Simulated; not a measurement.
# Sb4Te4I4, r2SCAN: a self-consistent calculation at fixed positions

Program: an electronic-structure code (development build), plane waves with its own PAW datasets. The cell is a slab in vacuum. It was generated, and needn't be a real material.

## Input

Lengths are in Å, energies in eV and positions fractional. Keys for the starting density, mixing and convergence are left out.

```yaml
crystal:
  lattice:
    - [4.141713, 0.0, 0.0]
    - [-2.012196, 7.08501, 0.0]
    - [0.0, 0.0, 25.900057]
  atoms:
    - { symbol: Sb, position: [0.996294, 0.846897, 0.133403] }
    - { symbol: Sb, position: [0.564053, 0.990518, 0.390189] }
    - { symbol: Sb, position: [0.672214, 0.312258, 0.121451] }
    - { symbol: Sb, position: [0.333597, 0.481715, 0.37925] }
    - { symbol: Te, position: [0.089568, 0.155057, 0.065471] }
    - { symbol: Te, position: [0.726738, 0.318185, 0.319479] }
    - { symbol: Te, position: [0.584476, 0.031916, 0.185725] }
    - { symbol: Te, position: [0.161124, 0.165767, 0.448517] }
    - { symbol: I, position: [0.330799, 0.656699, 0.05243] }
    - { symbol: I, position: [0.968987, 0.822963, 0.310102] }
    - { symbol: I, position: [0.31802, 0.503717, 0.206773] }
    - { symbol: I, position: [0.936238, 0.631389, 0.462063] }
kpoints:
  mp_grid: { grid: [5, 3, 1], shift: [0.5, 0.0, 0.0] }
magnetization:
  spin_polarized: false
scf:
  occupations: { method: fermi_dirac, width: 0.0194 }
  lower_state_search: "off"
hamiltonian:
  pseudopotentials: { kind: paw }
  xc: r2scan
basis:
  ecutwfc: 500
```

## Result

- Free energy: -84089.2916 eV per cell, -7007.4410 eV per atom (its zero depends on the PAW datasets)
- Energy extrapolated to zero smearing: -84089.2916 eV per cell
- Valence electrons: 192
- k-points at the start of the run: 8
- Spin: not polarised

Electrons near each atom are the smooth valence density's integral over a sphere (radii in Å: Sb 1.40, Te 1.40, I 1.40). The spheres may overlap, only waves up to 11 Å⁻¹ are summed, and the values aren't ionic charges.

| Atom | Electrons |
|---|---|
| Sb 1 | 13.00 |
| Sb 2 | 12.95 |
| Sb 3 | 13.12 |
| Sb 4 | 12.98 |
| Te 5 | 14.19 |
| Te 6 | 14.12 |
| Te 7 | 14.25 |
| Te 8 | 14.12 |
| I 9 | 15.08 |
| I 10 | 15.10 |
| I 11 | 15.08 |
| I 12 | 15.08 |

Long-wave Fourier components of the smooth valence density, as its integral over the cell times exp(-iG·r), in electrons:

| h k l | d, Å | Re | Im |
|---|---|---|---|
| 0 0 1 | 25.900 | -4.68 | -123 |
| 0 0 2 | 12.950 | 6.42 | -1.26 |
| 0 0 3 | 8.633 | -8.13 | -64.1 |
| 0 1 0 | 7.085 | -1.62 | -3.86 |
| 0 1 1 | 6.834 | 0.71 | -0.45 |
| 0 1 -1 | 6.834 | 8.71 | 1.14 |
| 0 0 4 | 6.475 | -30.5 | 3.50 |
| 0 1 2 | 6.216 | -2.21 | -4.86 |
| 0 1 -2 | 6.216 | -1.02 | 6.25 |
| 0 1 3 | 5.477 | -11.9 | -3.20 |
| 0 1 -3 | 5.477 | 3.36 | 8.06 |
| 0 0 5 | 5.180 | -4.60 | -7.86 |
| 0 1 4 | 4.780 | -10.0 | 14.6 |
| 0 1 -4 | 4.780 | -15.8 | 8.34 |

This state isn't known to be the ground state.
